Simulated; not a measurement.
# SmO2H14C4, r2SCAN: a self-consistent calculation at fixed positions

Program: an electronic-structure code (development build), plane waves with its own PAW datasets. The system is an isolated atom, molecule or cluster in a periodic box.

## Input

Lengths are in Å, energies in eV and positions fractional. Keys for the starting density, mixing and convergence are left out.

```yaml
crystal:
  lattice:
    - [14.107886, 0.0, 0.0]
    - [0.0, 14.107886, 0.0]
    - [0.0, 0.0, 14.107886]
  atoms:
    - { symbol: Sm, position: [0.5, 0.5, 0.5] }
    - { symbol: O, position: [0.670205657, 0.5, 0.5] }
    - { symbol: H, position: [0.699267416, 0.5, 0.562376459] }
    - { symbol: O, position: [0.5, 0.670205657, 0.5] }
    - { symbol: H, position: [0.5, 0.699267416, 0.562376459] }
    - { symbol: C, position: [0.312702776, 0.5, 0.5] }
    - { symbol: H, position: [0.287206398, 0.5, 0.57293362] }
    - { symbol: H, position: [0.287206398, 0.563162367, 0.46353319] }
    - { symbol: H, position: [0.287206398, 0.436837633, 0.46353319] }
    - { symbol: C, position: [0.5, 0.312702776, 0.5] }
    - { symbol: H, position: [0.5, 0.287206398, 0.57293362] }
    - { symbol: H, position: [0.436837633, 0.287206398, 0.46353319] }
    - { symbol: H, position: [0.563162367, 0.287206398, 0.46353319] }
    - { symbol: C, position: [0.5, 0.5, 0.687297224] }
    - { symbol: H, position: [0.5, 0.57293362, 0.712793602] }
    - { symbol: H, position: [0.436837633, 0.46353319, 0.712793602] }
    - { symbol: H, position: [0.563162367, 0.46353319, 0.712793602] }
    - { symbol: C, position: [0.5, 0.5, 0.312702776] }
    - { symbol: H, position: [0.5, 0.57293362, 0.287206398] }
    - { symbol: H, position: [0.563162367, 0.46353319, 0.287206398] }
    - { symbol: H, position: [0.436837633, 0.46353319, 0.287206398] }
kpoints:
  mp_grid: { grid: [1, 1, 1], shift: [0.0, 0.0, 0.0] }
magnetization:
  spin_polarized: false
scf:
  occupations: { method: fermi_dirac }
  lower_state_search: standard
hamiltonian:
  pseudopotentials: { kind: paw }
  xc: r2scan
basis:
  ecutwfc: 500
```

## Result

- Free energy: -10617.7504 eV per cell, -505.6072 eV per atom (its zero depends on the PAW datasets)
- Energy extrapolated to zero smearing: -10617.7332 eV per cell
- Valence electrons: 58
- k-points at the start of the run: 1
- Spin: not polarised

Electrons near each atom are the smooth valence density's integral over a sphere (radii in Å: Sm 1.40, O 0.95, H 0.66, C 1.06). The spheres may overlap, only waves up to 11 Å⁻¹ are summed, and the values aren't ionic charges.

| Atom | Electrons |
|---|---|
| Sm 1 | 13.55 |
| O 2 | 5.72 |
| H 3 | 1.05 |
| O 4 | 5.72 |
| H 5 | 1.05 |
| C 6 | 4.28 |
| H 7 | 0.87 |
| H 8 | 0.87 |
| H 9 | 0.87 |
| C 10 | 4.28 |
| H 11 | 0.87 |
| H 12 | 0.87 |
| H 13 | 0.87 |
| C 14 | 4.28 |
| H 15 | 0.87 |
| H 16 | 0.87 |
| H 17 | 0.87 |
| C 18 | 4.27 |
| H 19 | 0.86 |
| H 20 | 0.87 |
| H 21 | 0.87 |

Long-wave Fourier components of the smooth valence density, as its integral over the cell times exp(-iG·r), in electrons:

| h k l | d, Å | Re | Im |
|---|---|---|---|
| 0 0 1 | 14.108 | -47.0 | 0.56 |
| 0 1 0 | 14.108 | -47.7 | -0.18 |
| 1 0 0 | 14.108 | -47.7 | -0.17 |
| 0 1 1 | 9.976 | 37.2 | -0.38 |
| 0 1 -1 | 9.976 | 37.7 | 0.46 |
| 1 0 1 | 9.976 | 37.2 | -0.38 |
| 1 0 -1 | 9.976 | 37.7 | 0.45 |
| 1 1 0 | 9.976 | 38.0 | -0.03 |
| 1 -1 0 | 9.976 | 38.0 | 0.04 |
| 1 1 1 | 8.145 | -28.1 | 0.48 |
| 1 1 -1 | 8.145 | -29.0 | 0.01 |
| 1 -1 1 | 8.145 | -28.5 | 0.22 |
| 1 -1 -1 | 8.145 | -28.5 | -0.24 |
| 0 0 2 | 7.054 | 28.7 | -0.84 |

This state isn't known to be the ground state.
